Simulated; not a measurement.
# Nb2O10P2, PBE: a self-consistent calculation at fixed positions

Program: an electronic-structure code (development build), plane waves with its own PAW datasets. The cell matches entry 1517724 of the Crystallography Open Database, at 0.981 times its volume per atom.

## Input

Lengths are in Å, energies in eV and positions fractional. Keys for the starting density, mixing and convergence are left out.

```yaml
crystal:
  lattice:
    - [6.363186, 0.0, 0.0]
    - [0.0, 6.363186, 0.0]
    - [0.0, 0.0, 4.091386]
  atoms:
    - { symbol: Nb, position: [0.25, 0.25, 0.7816] }
    - { symbol: Nb, position: [0.75, 0.75, 0.2184] }
    - { symbol: O, position: [0.25, 0.25, 0.2058] }
    - { symbol: O, position: [0.75, 0.75, 0.7942] }
    - { symbol: P, position: [0.25, 0.75, 0.5] }
    - { symbol: P, position: [0.75, 0.25, 0.5] }
    - { symbol: O, position: [0.7582, 0.4445, 0.2866] }
    - { symbol: O, position: [0.0555, 0.7582, 0.2866] }
    - { symbol: O, position: [0.7418, 0.0555, 0.2866] }
    - { symbol: O, position: [0.4445, 0.7418, 0.2866] }
    - { symbol: O, position: [0.2418, 0.5555, 0.7134] }
    - { symbol: O, position: [0.9445, 0.2418, 0.7134] }
    - { symbol: O, position: [0.2582, 0.9445, 0.7134] }
    - { symbol: O, position: [0.5555, 0.2582, 0.7134] }
kpoints:
  mp_grid: { grid: [3, 3, 5], shift: [0.0, 0.0, 0.0] }
magnetization:
  spin_polarized: false
scf:
  occupations: { method: fermi_dirac }
  lower_state_search: "off"
hamiltonian:
  pseudopotentials: { kind: paw }
  xc: pbe
basis:
  ecutwfc: 420
```

## Result

- Free energy: -16299.7433 eV per cell, -1164.2674 eV per atom (its zero depends on the PAW datasets)
- Energy extrapolated to zero smearing: -16299.7433 eV per cell
- Valence electrons: 96
- k-points at the start of the run: 9
- Spin: not polarised

Electrons near each atom are the smooth valence density's integral over a sphere (radii in Å: Nb 1.40, O 0.95, P 1.39). The spheres may overlap, only waves up to 11 Å⁻¹ are summed, and the values aren't ionic charges.

| Atom | Electrons |
|---|---|
| Nb 1 | 12.37 |
| Nb 2 | 12.37 |
| O 3 | 5.78 |
| O 4 | 5.78 |
| P 5 | 10.18 |
| P 6 | 10.18 |
| O 7 | 5.99 |
| O 8 | 5.99 |
| O 9 | 5.99 |
| O 10 | 5.99 |
| O 11 | 5.99 |
| O 12 | 5.99 |
| O 13 | 5.99 |
| O 14 | 5.99 |

Long-wave Fourier components of the smooth valence density, as its integral over the cell times exp(-iG·r), in electrons:

| h k l | d, Å | Re | Im |
|---|---|---|---|
| 1 1 0 | 4.500 | -8.70 | 0.00 |
| 1 -1 0 | 4.500 | 8.70 | 0.00 |
| 0 0 1 | 4.091 | -8.14 | 0.00 |
| 0 1 1 | 3.441 | 17.8 | 0.00 |
| 0 1 -1 | 3.441 | -17.8 | 0.00 |
| 1 0 1 | 3.441 | 17.8 | 0.00 |
| 1 0 -1 | 3.441 | -17.8 | 0.00 |
| 0 2 0 | 3.182 | -30.9 | 0.00 |
| 2 0 0 | 3.182 | -30.9 | 0.00 |
| 1 1 1 | 3.027 | -11.0 | 0.00 |
| 1 1 -1 | 3.027 | -11.0 | 0.00 |
| 1 -1 1 | 3.027 | 11.0 | 0.00 |
| 1 -1 -1 | 3.027 | 11.0 | 0.00 |
| 0 2 1 | 2.512 | -1.70 | 0.00 |

This state isn't known to be the ground state.
